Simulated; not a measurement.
# Sr2Se2F2, PBE: a self-consistent calculation at fixed positions

Program: an electronic-structure code (development build), plane waves with its own PAW datasets. The cell is a known structure type with other elements put in, at an estimated volume. It was generated, and needn't be a real material.

## Input

Lengths are in Å, energies in eV and positions fractional. Keys for the starting density, mixing and convergence are left out.

```yaml
crystal:
  lattice:
    - [2.998688, 3.05393, 0.0]
    - [2.998688, -3.05393, 0.0]
    - [1.734899, 0.0, -7.05632]
  atoms:
    - { symbol: Sr, position: [0.30035, 0.30035, 0.78892] }
    - { symbol: Sr, position: [0.69965, 0.69965, 0.21108] }
    - { symbol: Se, position: [0.86221, 0.86221, 0.61727] }
    - { symbol: Se, position: [0.13779, 0.13779, 0.38273] }
    - { symbol: F, position: [0.2581, 0.7419, 0.0] }
    - { symbol: F, position: [0.7419, 0.2581, 0.0] }
kpoints:
  mp_grid: { grid: [4, 4, 3], shift: [0.5, 0.5, 0.0] }
magnetization:
  spin_polarized: false
scf:
  occupations: { method: methfessel_paxton, width: 0.0403 }
  lower_state_search: "off"
hamiltonian:
  pseudopotentials: { kind: paw }
  xc: pbe
basis:
  ecutwfc: 420
```

## Result

- Free energy: -19652.3550 eV per cell, -3275.3925 eV per atom (its zero depends on the PAW datasets)
- Energy extrapolated to zero smearing: -19652.3550 eV per cell
- Valence electrons: 66
- k-points at the start of the run: 16
- Spin: not polarised

Electrons near each atom are the smooth valence density's integral over a sphere (radii in Å: Sr 1.40, Se 1.40, F 0.96). The spheres may overlap, only waves up to 11 Å⁻¹ are summed, and the values aren't ionic charges.

| Atom | Electrons |
|---|---|
| Sr 1 | 7.99 |
| Sr 2 | 7.99 |
| Se 3 | 15.42 |
| Se 4 | 15.42 |
| F 5 | 6.69 |
| F 6 | 6.69 |

Long-wave Fourier components of the smooth valence density, as its integral over the cell times exp(-iG·r), in electrons:

| h k l | d, Å | Re | Im |
|---|---|---|---|
| 0 0 1 | 7.056 | -4.36 | 0.00 |
| 0 1 0 | 4.215 | 12.3 | 0.00 |
| 1 0 0 | 4.215 | 12.3 | 0.00 |
| 0 1 1 | 3.930 | -15.4 | 0.00 |
| 1 0 1 | 3.930 | -15.4 | 0.00 |
| 0 0 2 | 3.528 | 4.45 | 0.00 |
| 0 1 -1 | 3.371 | -10.2 | 0.00 |
| 1 0 -1 | 3.371 | -10.2 | 0.00 |
| 1 -1 0 | 3.054 | 20.2 | 0.00 |
| 0 1 2 | 2.970 | 23.7 | 0.00 |
| 1 0 2 | 2.970 | 23.7 | 0.00 |
| 1 1 1 | 2.952 | -7.74 | 0.00 |
| 1 1 0 | 2.912 | 0.13 | 0.00 |
| 1 -1 1 | 2.803 | -23.9 | 0.00 |

This state isn't known to be the ground state.
